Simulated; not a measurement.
# Br6Rb2Cl, r2SCAN: a self-consistent calculation at fixed positions

Program: an electronic-structure code (development build), plane waves with its own PAW datasets. The cell is a known structure type with other elements put in, then strained and with its atoms displaced. It was generated, and needn't be a real material.

## Input

Lengths are in Å, energies in eV and positions fractional. Keys for the starting density, mixing and convergence are left out.

```yaml
crystal:
  lattice:
    - [-0.00871, 5.543286, 5.44921]
    - [5.419514, -0.050387, 5.490887]
    - [5.448475, 5.613924, -0.079348]
  atoms:
    - { symbol: Br, position: [0.733525, 0.240795, 0.261348] }
    - { symbol: Br, position: [0.254666, 0.742007, 0.274448] }
    - { symbol: Br, position: [0.232193, 0.783672, 0.746909] }
    - { symbol: Br, position: [0.777136, 0.233472, 0.757848] }
    - { symbol: Br, position: [0.302531, 0.210887, 0.750346] }
    - { symbol: Br, position: [0.743714, 0.755349, 0.2211] }
    - { symbol: Rb, position: [0.270359, 0.187591, 0.295671] }
    - { symbol: Rb, position: [0.68858, 0.788173, 0.754592] }
    - { symbol: Cl, position: [0.045465, 0.978766, 0.011924] }
kpoints:
  mp_grid: { grid: [3, 3, 3], shift: [0.5, 0.0, 0.5] }
magnetization:
  spin_polarized: false
scf:
  occupations: { method: fermi_dirac }
  lower_state_search: "off"
hamiltonian:
  pseudopotentials: { kind: paw }
  xc: r2scan
basis:
  ecutwfc: 500
```

## Result

- Free energy: -24401.8812 eV per cell, -2711.3201 eV per atom (its zero depends on the PAW datasets)
- Energy extrapolated to zero smearing: -24401.7951 eV per cell
- Valence electrons: 67
- k-points at the start of the run: 14
- Spin: not polarised

Electrons near each atom are the smooth valence density's integral over a sphere (radii in Å: Br 1.40, Rb 1.40, Cl 1.28). The spheres may overlap, only waves up to 11 Å⁻¹ are summed, and the values aren't ionic charges.

| Atom | Electrons |
|---|---|
| Br 1 | 5.90 |
| Br 2 | 5.90 |
| Br 3 | 5.93 |
| Br 4 | 5.91 |
| Br 5 | 5.93 |
| Br 6 | 5.91 |
| Rb 7 | 7.44 |
| Rb 8 | 7.44 |
| Cl 9 | 5.91 |

Long-wave Fourier components of the smooth valence density, as its integral over the cell times exp(-iG·r), in electrons:

| h k l | d, Å | Re | Im |
|---|---|---|---|
| 0 0 1 | 6.437 | 3.94 | 0.02 |
| 0 1 0 | 6.392 | 13.8 | 1.11 |
| 1 0 0 | 6.330 | 0.71 | -1.70 |
| 1 1 1 | 6.316 | 5.98 | -1.25 |
| 1 0 1 | 5.603 | 3.15 | 0.91 |
| 1 1 0 | 5.509 | 2.81 | -3.10 |
| 0 1 1 | 5.438 | 2.87 | 4.33 |
| 0 1 -1 | 3.971 | 5.67 | 1.22 |
| 1 1 2 | 3.909 | 6.35 | 0.64 |
| 1 -1 0 | 3.895 | 4.48 | -3.29 |
| 2 1 1 | 3.886 | 6.07 | 3.12 |
| 1 0 -1 | 3.883 | 6.47 | 2.98 |
| 1 2 1 | 3.857 | 6.75 | -0.23 |
| 1 0 2 | 3.390 | 10.2 | -2.52 |

This state isn't known to be the ground state.
